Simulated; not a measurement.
# HoO2Ca2Te2, a composed functional: a self-consistent calculation at fixed positions

Program: an electronic-structure code (development build), plane waves with its own PAW datasets. The cell is a known structure type with other elements put in, at an estimated volume. It was generated, and needn't be a real material.

## Input

Lengths are in Å, energies in eV and positions fractional. Keys for the starting density, mixing and convergence are left out.

```yaml
crystal:
  lattice:
    - [0.0, 3.971698, 0.0]
    - [3.971698, 0.0, 0.0]
    - [1.985849, 1.985849, -8.847405]
  atoms:
    - { symbol: Ho, position: [0.0, 0.0, 0.0] }
    - { symbol: O, position: [0.5, 0.0, 0.0] }
    - { symbol: O, position: [0.0, 0.5, 0.0] }
    - { symbol: Ca, position: [0.4097, 0.4097, 0.1806] }
    - { symbol: Ca, position: [0.5903, 0.5903, 0.8194] }
    - { symbol: Te, position: [0.1707, 0.1707, 0.6586] }
    - { symbol: Te, position: [0.8293, 0.8293, 0.3414] }
kpoints:
  mp_grid: { grid: [5, 5, 2], shift: [0.5, 0.5, 0.0] }
magnetization:
  spin_polarized: false
scf:
  occupations: { method: cold, width: 0.247 }
  lower_state_search: "off"
hamiltonian:
  pseudopotentials: { kind: paw }
  xc:
    exchange: { pbe: { weight: 1.0, kappa: 0.787, mu: 0.2315 } }
    correlation: { pbe: { weight: 1.0, beta: 0.087 } }
basis:
  ecutwfc: 420
```

## Result

- Free energy: -30062.6747 eV per cell, -4294.6678 eV per atom (its zero depends on the PAW datasets)
- Energy extrapolated to zero smearing: -30062.6698 eV per cell
- Valence electrons: 85
- k-points at the start of the run: 18
- Spin: not polarised

Electrons near each atom are the smooth valence density's integral over a sphere (radii in Å: Ho 1.40, O 0.95, Ca 1.40, Te 1.40). The spheres may overlap, only waves up to 11 Å⁻¹ are summed, and the values aren't ionic charges.

| Atom | Electrons |
|---|---|
| Ho 1 | 20.05 |
| O 2 | 5.82 |
| O 3 | 5.82 |
| Ca 4 | 8.56 |
| Ca 5 | 8.56 |
| Te 6 | 14.16 |
| Te 7 | 14.16 |

Long-wave Fourier components of the smooth valence density, as its integral over the cell times exp(-iG·r), in electrons:

| h k l | d, Å | Re | Im |
|---|---|---|---|
| 0 0 1 | 8.847 | 22.8 | 0.00 |
| 0 0 2 | 4.424 | 7.77 | 0.00 |
| 0 1 0 | 3.875 | 15.4 | 0.00 |
| 0 1 1 | 3.875 | 15.4 | 0.00 |
| 1 0 0 | 3.875 | 15.4 | 0.00 |
| 1 0 1 | 3.875 | 15.4 | 0.00 |
| 0 1 2 | 3.294 | -4.29 | 0.00 |
| 0 1 -1 | 3.294 | -4.29 | 0.00 |
| 1 0 2 | 3.294 | -4.29 | 0.00 |
| 1 0 -1 | 3.294 | -4.29 | 0.00 |
| 0 0 3 | 2.949 | 29.8 | 0.00 |
| 1 1 1 | 2.808 | 32.5 | 0.00 |
| 1 -1 0 | 2.808 | 32.5 | 0.00 |
| 1 1 0 | 2.677 | -0.62 | 0.00 |

This state isn't known to be the ground state.
